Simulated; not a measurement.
# Sb4V2O10, PBE: a self-consistent calculation at fixed positions

Program: an electronic-structure code (development build), plane waves with its own PAW datasets. The cell is a slab in vacuum. It was generated, and needn't be a real material.

## Input

Lengths are in Å, energies in eV and positions fractional. Keys for the starting density, mixing and convergence are left out.

```yaml
crystal:
  lattice:
    - [5.382124, 0.0, 0.0]
    - [0.81068, -9.164484, 0.0]
    - [0.0, 0.0, 17.373172]
  atoms:
    - { symbol: Sb, position: [0.862178, 0.256172, 0.148742] }
    - { symbol: Sb, position: [0.659494, 0.665116, 0.072179] }
    - { symbol: Sb, position: [0.18035, 0.569016, 0.215108] }
    - { symbol: Sb, position: [0.351677, 0.303972, 0.045199] }
    - { symbol: V, position: [0.745585, 0.988687, 0.018983] }
    - { symbol: V, position: [0.266284, 0.957628, 0.085841] }
    - { symbol: O, position: [0.753269, 0.911399, 0.198095] }
    - { symbol: O, position: [0.281134, 0.910719, 0.183693] }
    - { symbol: O, position: [0.00378, 0.10381, 0.067558] }
    - { symbol: O, position: [0.52282, 0.864624, 0.044079] }
    - { symbol: O, position: [0.011099, 0.846581, 0.026951] }
    - { symbol: O, position: [0.479489, 0.109519, 0.069785] }
    - { symbol: O, position: [0.656145, 0.364098, 0.079546] }
    - { symbol: O, position: [0.835552, 0.488026, 0.230192] }
    - { symbol: O, position: [0.349942, 0.575195, 0.024011] }
    - { symbol: O, position: [0.171297, 0.350575, 0.125702] }
kpoints:
  mp_grid: { grid: [4, 2, 1], shift: [0.0, 0.5, 0.0] }
magnetization:
  spin_polarized: false
scf:
  occupations: { method: fermi_dirac }
  lower_state_search: "off"
hamiltonian:
  pseudopotentials: { kind: paw }
  xc: pbe
basis:
  ecutwfc: 420
```

## Result

- Free energy: -37424.2547 eV per cell, -2339.0159 eV per atom (its zero depends on the PAW datasets)
- Energy extrapolated to zero smearing: -37424.0172 eV per cell
- Valence electrons: 146
- k-points at the start of the run: 4
- Spin: not polarised

Electrons near each atom are the smooth valence density's integral over a sphere (radii in Å: Sb 1.40, V 1.40, O 0.95). The spheres may overlap, only waves up to 11 Å⁻¹ are summed, and the values aren't ionic charges.

| Atom | Electrons |
|---|---|
| Sb 1 | 13.48 |
| Sb 2 | 13.00 |
| Sb 3 | 12.76 |
| Sb 4 | 14.24 |
| V 5 | 13.08 |
| V 6 | 13.90 |
| O 7 | 5.21 |
| O 8 | 5.47 |
| O 9 | 5.76 |
| O 10 | 5.95 |
| O 11 | 5.59 |
| O 12 | 5.86 |
| O 13 | 5.88 |
| O 14 | 5.47 |
| O 15 | 5.47 |
| O 16 | 5.93 |

Long-wave Fourier components of the smooth valence density, as its integral over the cell times exp(-iG·r), in electrons:

| h k l | d, Å | Re | Im |
|---|---|---|---|
| 0 0 1 | 17.373 | 105 | -77.4 |
| 0 1 0 | 9.165 | 7.01 | -3.71 |
| 0 0 2 | 8.687 | 33.3 | -86.2 |
| 0 1 1 | 8.106 | 12.4 | 0.40 |
| 0 1 -1 | 8.106 | 17.9 | -10.3 |
| 0 1 2 | 6.304 | 12.7 | -9.20 |
| 0 1 -2 | 6.304 | 32.3 | 3.82 |
| 0 0 3 | 5.791 | 2.55 | -50.1 |
| 1 0 0 | 5.361 | -3.81 | -1.44 |
| 1 0 1 | 5.123 | -14.3 | -6.87 |
| 1 0 -1 | 5.123 | -9.43 | 7.09 |
| 0 1 3 | 4.896 | -1.44 | -10.6 |
| 0 1 -3 | 4.896 | 23.9 | 27.0 |
| 1 1 0 | 4.816 | -1.97 | 0.69 |

This state isn't known to be the ground state.
